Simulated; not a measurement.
# Al2LuGe2, PBE: a self-consistent calculation at fixed positions

Program: an electronic-structure code (development build), plane waves with its own PAW datasets. The cell matches entry 1537026 of the Crystallography Open Database, at 0.993 times its volume per atom.

## Input

Lengths are in Å, energies in eV and positions fractional. Keys for the starting density, mixing and convergence are left out.

```yaml
crystal:
  lattice:
    - [4.150353, 0.0, 0.0]
    - [-2.075176, 3.594315, 0.0]
    - [0.0, 0.0, 6.599659]
  atoms:
    - { symbol: Al, position: [0.3333, 0.6667, 0.6415] }
    - { symbol: Al, position: [0.6667, 0.3333, 0.3585] }
    - { symbol: Lu, position: [0.0, 0.0, 0.0] }
    - { symbol: Ge, position: [0.3333, 0.6667, 0.25137] }
    - { symbol: Ge, position: [0.6667, 0.3333, 0.74863] }
kpoints:
  mp_grid: { grid: [5, 5, 3], shift: [0.0, 0.0, 0.0] }
magnetization:
  spin_polarized: false
scf:
  occupations: { method: fermi_dirac }
  lower_state_search: "off"
hamiltonian:
  pseudopotentials: { kind: paw }
  xc: pbe
basis:
  ecutwfc: 420
```

## Result

- Free energy: -24399.1241 eV per cell, -4879.8248 eV per atom (its zero depends on the PAW datasets)
- Energy extrapolated to zero smearing: -24399.1001 eV per cell
- Valence electrons: 59
- k-points at the start of the run: 24
- Spin: not polarised

Electrons near each atom are the smooth valence density's integral over a sphere (radii in Å: Al 1.40, Lu 1.40, Ge 1.40). The spheres may overlap, only waves up to 11 Å⁻¹ are summed, and the values aren't ionic charges.

| Atom | Electrons |
|---|---|
| Al 1 | 2.24 |
| Al 2 | 2.24 |
| Lu 3 | 22.85 |
| Ge 4 | 13.27 |
| Ge 5 | 13.27 |

Long-wave Fourier components of the smooth valence density, as its integral over the cell times exp(-iG·r), in electrons:

| h k l | d, Å | Re | Im |
|---|---|---|---|
| 0 0 1 | 6.600 | 19.8 | 0.00 |
| 1 0 0 | 3.594 | 7.25 | 0.00 |
| 0 1 0 | 3.594 | 7.25 | 0.00 |
| 1 -1 0 | 3.594 | 7.24 | 0.00 |
| 0 0 2 | 3.300 | -2.77 | 0.00 |
| 1 0 1 | 3.156 | 1.57 | 0.00 |
| 1 0 -1 | 3.156 | 34.6 | 0.00 |
| 0 1 1 | 3.156 | 34.6 | 0.00 |
| 0 1 -1 | 3.156 | 1.57 | 0.00 |
| 1 -1 1 | 3.156 | 34.6 | 0.00 |
| 1 -1 -1 | 3.156 | 1.58 | 0.00 |
| 0 1 2 | 2.431 | 23.2 | 0.00 |
| 0 1 -2 | 2.431 | 23.5 | 0.00 |
| 1 0 2 | 2.431 | 23.5 | 0.00 |

This state isn't known to be the ground state.
